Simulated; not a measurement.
# GaCo3N, PBE: a self-consistent calculation at fixed positions

Program: an electronic-structure code (development build), plane waves with its own PAW datasets. The cell is a known structure type with other elements put in, then strained and with its atoms displaced. It was generated, and needn't be a real material.

## Input

Lengths are in Å, energies in eV and positions fractional. Keys for the starting density, mixing and convergence are left out.

```yaml
crystal:
  lattice:
    - [3.719267, 0.006686, 0.017228]
    - [0.006686, 3.709481, -0.001878]
    - [0.017228, -0.001878, 3.726941]
  atoms:
    - { symbol: Ga, position: [0.044272, 0.999631, 0.994716] }
    - { symbol: Co, position: [0.98171, 0.538214, 0.521802] }
    - { symbol: Co, position: [0.506482, 0.006921, 0.543676] }
    - { symbol: Co, position: [0.490779, 0.487487, 0.937542] }
    - { symbol: "N", position: [0.480625, 0.504942, 0.475146] }
kpoints:
  mp_grid: { grid: [5, 5, 5], shift: [0.0, 0.0, 0.0] }
magnetization:
  spin_polarized: false
scf:
  occupations: { method: fermi_dirac }
  lower_state_search: "off"
hamiltonian:
  pseudopotentials: { kind: paw }
  xc: pbe
basis:
  ecutwfc: 420
```

## Result

- Free energy: -19545.2849 eV per cell, -3909.0570 eV per atom (its zero depends on the PAW datasets)
- Energy extrapolated to zero smearing: -19545.1820 eV per cell
- Valence electrons: 69
- k-points at the start of the run: 63
- Spin: not polarised

Electrons near each atom are the smooth valence density's integral over a sphere (radii in Å: Ga 1.40, Co 1.39, N 1.02). The spheres may overlap, only waves up to 11 Å⁻¹ are summed, and the values aren't ionic charges.

| Atom | Electrons |
|---|---|
| Ga 1 | 12.37 |
| Co 2 | 17.57 |
| Co 3 | 17.61 |
| Co 4 | 17.80 |
| N 5 | 5.32 |

Long-wave Fourier components of the smooth valence density, as its integral over the cell times exp(-iG·r), in electrons:

| h k l | d, Å | Re | Im |
|---|---|---|---|
| 0 0 1 | 3.727 | -7.90 | 10.8 |
| 1 0 0 | 3.719 | -7.95 | -1.88 |
| 0 1 0 | 3.709 | -7.09 | 1.75 |
| 1 0 1 | 2.645 | -0.20 | -9.78 |
| 1 1 0 | 2.631 | -0.77 | 2.06 |
| 0 1 -1 | 2.631 | 0.32 | -1.10 |
| 0 1 1 | 2.628 | 0.57 | -5.31 |
| 1 -1 0 | 2.622 | -0.08 | -6.26 |
| 1 0 -1 | 2.620 | -0.16 | 0.96 |
| 1 1 1 | 2.155 | 33.0 | -3.39 |
| 1 -1 1 | 2.152 | 34.1 | 0.69 |
| 1 1 -1 | 2.144 | 34.5 | -2.61 |
| 1 -1 -1 | 2.137 | 32.5 | 1.24 |
| 0 0 2 | 1.863 | 30.9 | 0.35 |

This state isn't known to be the ground state.
